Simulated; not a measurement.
# Pb4Au2, PBE: a self-consistent calculation at fixed positions

Program: an electronic-structure code (development build), plane waves with its own PAW datasets. The cell is strained, with displaced atoms. It was generated, and needn't be a real material.

## Input

Lengths are in Å, energies in eV and positions fractional. Keys for the starting density, mixing and convergence are left out.

```yaml
crystal:
  lattice:
    - [-0.007443, -0.056245, 5.45914]
    - [3.663655, -3.707951, 2.761173]
    - [3.648379, 3.685232, -2.770813]
  atoms:
    - { symbol: Pb, position: [0.658459, 0.500261, 0.81782] }
    - { symbol: Pb, position: [0.190113, 0.166463, 0.519067] }
    - { symbol: Pb, position: [0.353842, 0.49128, 0.219908] }
    - { symbol: Pb, position: [0.81955, 0.821582, 0.473287] }
    - { symbol: Au, position: [0.167612, 0.042043, 0.969915] }
    - { symbol: Au, position: [0.81313, 0.964174, 0.981222] }
kpoints:
  mp_grid: { grid: [4, 4, 4], shift: [0.0, 0.0, 0.5] }
magnetization:
  spin_polarized: false
scf:
  occupations: { method: fermi_dirac, width: 0.0165 }
  lower_state_search: "off"
hamiltonian:
  pseudopotentials: { kind: paw }
  xc: pbe
basis:
  ecutwfc: 420
```

## Result

- Free energy: -73922.3257 eV per cell, -12320.3876 eV per atom (its zero depends on the PAW datasets)
- Energy extrapolated to zero smearing: -73922.3239 eV per cell
- Valence electrons: 94
- k-points at the start of the run: 32
- Spin: not polarised

Electrons near each atom are the smooth valence density's integral over a sphere (radii in Å: Pb 1.40, Au 1.40). The spheres may overlap, only waves up to 11 Å⁻¹ are summed, and the values aren't ionic charges.

| Atom | Electrons |
|---|---|
| Pb 1 | 12.06 |
| Pb 2 | 12.02 |
| Pb 3 | 12.01 |
| Pb 4 | 12.02 |
| Au 5 | 18.23 |
| Au 6 | 18.21 |

Long-wave Fourier components of the smooth valence density, as its integral over the cell times exp(-iG·r), in electrons:

| h k l | d, Å | Re | Im |
|---|---|---|---|
| 0 1 0 | 5.195 | 19.3 | -0.80 |
| 0 0 1 | 5.163 | 16.4 | 3.57 |
| 1 1 -1 | 4.422 | 2.92 | -2.12 |
| 1 0 -1 | 4.380 | 13.8 | 0.41 |
| 1 1 0 | 4.368 | 4.81 | 0.03 |
| 1 0 0 | 4.337 | 9.51 | 1.00 |
| 0 1 -1 | 3.668 | 10.4 | -5.36 |
| 0 1 1 | 3.656 | 14.5 | 3.72 |
| 1 2 -1 | 2.837 | 21.6 | 1.70 |
| 1 1 -2 | 2.829 | -15.0 | -3.50 |
| 1 2 0 | 2.820 | -21.8 | -0.73 |
| 1 0 -2 | 2.816 | 29.8 | -0.17 |
| 1 -1 -1 | 2.804 | -8.23 | -0.16 |
| 1 -1 0 | 2.795 | 36.1 | -0.32 |

This state isn't known to be the ground state.
